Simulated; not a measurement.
# Sr2H2Br2, PBE: a self-consistent calculation at fixed positions

Program: an electronic-structure code (development build), plane waves with its own PAW datasets. The cell is strained, with displaced atoms. It was generated, and needn't be a real material.

## Input

Lengths are in Å, energies in eV and positions fractional. Keys for the starting density, mixing and convergence are left out.

```yaml
crystal:
  lattice:
    - [4.241114, -0.026915, -0.014011]
    - [-0.026915, 4.218181, 0.011866]
    - [-0.02401, 0.020334, 7.262346]
  atoms:
    - { symbol: Sr, position: [0.991749, 0.516255, 0.15232] }
    - { symbol: Sr, position: [0.490045, 0.991042, 0.835153] }
    - { symbol: H, position: [0.986739, 0.010526, 0.008057] }
    - { symbol: H, position: [0.500659, 0.506497, 0.012975] }
    - { symbol: Br, position: [0.994965, 0.524892, 0.692473] }
    - { symbol: Br, position: [0.481922, 0.983326, 0.304912] }
kpoints:
  mp_grid: { grid: [4, 4, 3], shift: [0.5, 0.0, 0.0] }
magnetization:
  spin_polarized: false
scf:
  occupations: { method: fermi_dirac, width: 0.0864 }
  lower_state_search: "off"
hamiltonian:
  pseudopotentials: { kind: paw }
  xc: pbe
basis:
  ecutwfc: 420
```

## Result

- Free energy: -12694.5317 eV per cell, -2115.7553 eV per atom (its zero depends on the PAW datasets)
- Energy extrapolated to zero smearing: -12694.5317 eV per cell
- Valence electrons: 36
- k-points at the start of the run: 24
- Spin: not polarised

Electrons near each atom are the smooth valence density's integral over a sphere (radii in Å: Sr 1.40, H 0.66, Br 1.40). The spheres may overlap, only waves up to 11 Å⁻¹ are summed, and the values aren't ionic charges.

| Atom | Electrons |
|---|---|
| Sr 1 | 8.07 |
| Sr 2 | 8.04 |
| H 3 | 0.68 |
| H 4 | 0.68 |
| Br 5 | 6.14 |
| Br 6 | 6.13 |

Long-wave Fourier components of the smooth valence density, as the integral over the cell of the density times exp(-iG·r), in electrons:

| h k l | d, Å | Re | Im |
|---|---|---|---|
| 0 0 1 | 7.262 | 6.99 | 0.16 |
| 1 0 0 | 4.241 | 0.03 | -0.36 |
| 0 1 0 | 4.218 | 0.05 | 2.19 |
| 1 0 -1 | 3.673 | 0.31 | 2.29 |
| 0 1 1 | 3.656 | -0.32 | 2.31 |
| 1 0 1 | 3.652 | 0.33 | -1.93 |
| 0 1 -1 | 3.639 | -0.34 | -2.09 |
| 0 0 2 | 3.631 | -8.62 | -0.68 |
| 1 -1 0 | 3.010 | -13.3 | -1.15 |
| 1 1 0 | 2.972 | -13.0 | -0.59 |
| 1 -1 -1 | 2.789 | -1.26 | 0.19 |
| 1 -1 1 | 2.772 | -1.42 | -0.33 |
| 1 0 -2 | 2.767 | -0.04 | 11.1 |
| 0 1 2 | 2.759 | -0.37 | 9.99 |

This state isn't known to be the ground state.
